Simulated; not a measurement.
# Gd2Pd2, r2SCAN: a self-consistent calculation at fixed positions

Program: an electronic-structure code (development build), plane waves with its own PAW datasets. The cell is strained, with displaced atoms. It was generated, and needn't be a real material.

## Input

Lengths are in Å, energies in eV and positions fractional. Keys for the starting density, mixing and convergence are left out.

```yaml
crystal:
  lattice:
    - [3.713977, -0.048073, 0.081753]
    - [1.924864, -5.338599, 0.05286]
    - [-0.099522, 0.010332, -4.502373]
  atoms:
    - { symbol: Gd, position: [0.140034, 0.705173, 0.792376] }
    - { symbol: Gd, position: [0.892859, 0.277108, 0.25605] }
    - { symbol: Pd, position: [0.433035, 0.168423, 0.730738] }
    - { symbol: Pd, position: [0.561141, 0.814556, 0.25532] }
kpoints:
  mp_grid: { grid: [5, 4, 4], shift: [0.5, 0.5, 0.5] }
magnetization:
  spin_polarized: false
scf:
  occupations: { method: fermi_dirac }
  lower_state_search: standard
hamiltonian:
  pseudopotentials: { kind: paw }
  xc: r2scan
basis:
  ecutwfc: 500
```

## Result

- Free energy: -32651.1146 eV per cell, -8162.7787 eV per atom (its zero depends on the PAW datasets)
- Energy extrapolated to zero smearing: -32650.9741 eV per cell
- Valence electrons: 72
- k-points at the start of the run: 40
- Spin: not polarised

Electrons near each atom are the smooth valence density's integral over a sphere (radii in Å: Gd 1.40, Pd 1.40). The spheres may overlap, only waves up to 11 Å⁻¹ are summed, and the values aren't ionic charges.

| Atom | Electrons |
|---|---|
| Gd 1 | 15.92 |
| Gd 2 | 15.92 |
| Pd 3 | 17.42 |
| Pd 4 | 17.43 |

Long-wave Fourier components of the smooth valence density, as its integral over the cell times exp(-iG·r), in electrons:

| h k l | d, Å | Re | Im |
|---|---|---|---|
| 0 1 0 | 5.313 | 7.22 | 0.37 |
| 0 0 1 | 4.499 | 0.81 | -0.57 |
| 1 1 0 | 3.531 | -7.35 | -2.03 |
| 1 0 0 | 3.475 | -7.16 | -2.19 |
| 0 1 -1 | 3.440 | -2.38 | 4.34 |
| 0 1 1 | 3.427 | -1.00 | 4.40 |
| 1 1 -1 | 2.838 | 33.9 | 2.34 |
| 1 0 -1 | 2.805 | -19.3 | -0.41 |
| 1 1 1 | 2.721 | -27.6 | 1.54 |
| 1 0 1 | 2.699 | 24.2 | -3.14 |
| 0 2 0 | 2.657 | -29.7 | -3.26 |
| 1 2 0 | 2.595 | -12.4 | 0.50 |
| 1 -1 0 | 2.530 | -16.0 | 2.43 |
| 0 2 -1 | 2.291 | -21.5 | -3.03 |

This state isn't known to be the ground state.
